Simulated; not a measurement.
# Dy4InGe4Ni2, r2SCAN: a self-consistent calculation at fixed positions

Program: an electronic-structure code (development build), plane waves with its own PAW datasets. The cell is a slab in vacuum. It was generated, and needn't be a real material.

## Input

Lengths are in Å, energies in eV and positions fractional. Keys for the starting density, mixing and convergence are left out.

```yaml
crystal:
  lattice:
    - [6.953316, 0.0, 0.0]
    - [2.437562, -7.53551, 0.0]
    - [0.0, 0.0, 11.797981]
  atoms:
    - { symbol: Dy, position: [0.44773, 0.688359, 0.320479] }
    - { symbol: Dy, position: [0.601764, 0.159336, 0.04499] }
    - { symbol: Dy, position: [0.966659, 0.568265, 0.288652] }
    - { symbol: Dy, position: [0.054301, 0.27959, 0.042632] }
    - { symbol: In, position: [0.041549, 0.92911, 0.192006] }
    - { symbol: Ge, position: [0.773329, 0.28461, 0.244456] }
    - { symbol: Ge, position: [0.306922, 0.56082, 0.089036] }
    - { symbol: Ge, position: [0.415298, 0.032965, 0.210973] }
    - { symbol: Ge, position: [0.745385, 0.760757, 0.140989] }
    - { symbol: Ni, position: [0.36177, 0.340712, 0.253203] }
    - { symbol: Ni, position: [0.673708, 0.532096, 0.114055] }
kpoints:
  mp_grid: { grid: [3, 3, 1], shift: [0.0, 0.5, 0.0] }
magnetization:
  spin_polarized: false
scf:
  occupations: { method: fermi_dirac, width: 0.0296 }
  lower_state_search: standard
hamiltonian:
  pseudopotentials: { kind: paw }
  xc: r2scan
basis:
  ecutwfc: 500
```

## Result

- Free energy: -76964.3343 eV per cell, -6996.7577 eV per atom (its zero depends on the PAW datasets)
- Energy extrapolated to zero smearing: -76964.2115 eV per cell
- Valence electrons: 185
- k-points at the start of the run: 5
- Spin: not polarised

Electrons near each atom are the smooth valence density's integral over a sphere (radii in Å: Dy 1.40, In 1.40, Ge 1.40, Ni 1.38). The spheres may overlap, only waves up to 11 Å⁻¹ are summed, and the values aren't ionic charges.

| Atom | Electrons |
|---|---|
| Dy 1 | 17.81 |
| Dy 2 | 17.87 |
| Dy 3 | 17.96 |
| Dy 4 | 17.78 |
| In 5 | 11.43 |
| Ge 6 | 12.90 |
| Ge 7 | 12.80 |
| Ge 8 | 12.95 |
| Ge 9 | 13.38 |
| Ni 10 | 17.48 |
| Ni 11 | 17.97 |

Long-wave Fourier components of the smooth valence density, as its integral over the cell times exp(-iG·r), in electrons:

| h k l | d, Å | Re | Im |
|---|---|---|---|
| 0 0 1 | 11.798 | 65.6 | -132 |
| 0 1 0 | 7.535 | -33.8 | -12.3 |
| 1 0 0 | 6.616 | -18.7 | 8.76 |
| 0 1 1 | 6.351 | 0.03 | 2.76 |
| 0 1 -1 | 6.351 | -5.65 | -49.7 |
| 1 1 0 | 5.964 | -6.55 | -3.67 |
| 0 0 2 | 5.899 | -40.4 | -50.6 |
| 1 0 1 | 5.771 | 0.77 | 27.9 |
| 1 0 -1 | 5.771 | -6.93 | -1.97 |
| 1 1 1 | 5.323 | -6.63 | 6.79 |
| 1 1 -1 | 5.323 | -0.81 | -2.99 |
| 0 1 2 | 4.645 | -1.19 | -18.2 |
| 0 1 -2 | 4.645 | 18.4 | -14.8 |
| 1 0 2 | 4.403 | 22.3 | 10.1 |

This state isn't known to be the ground state.
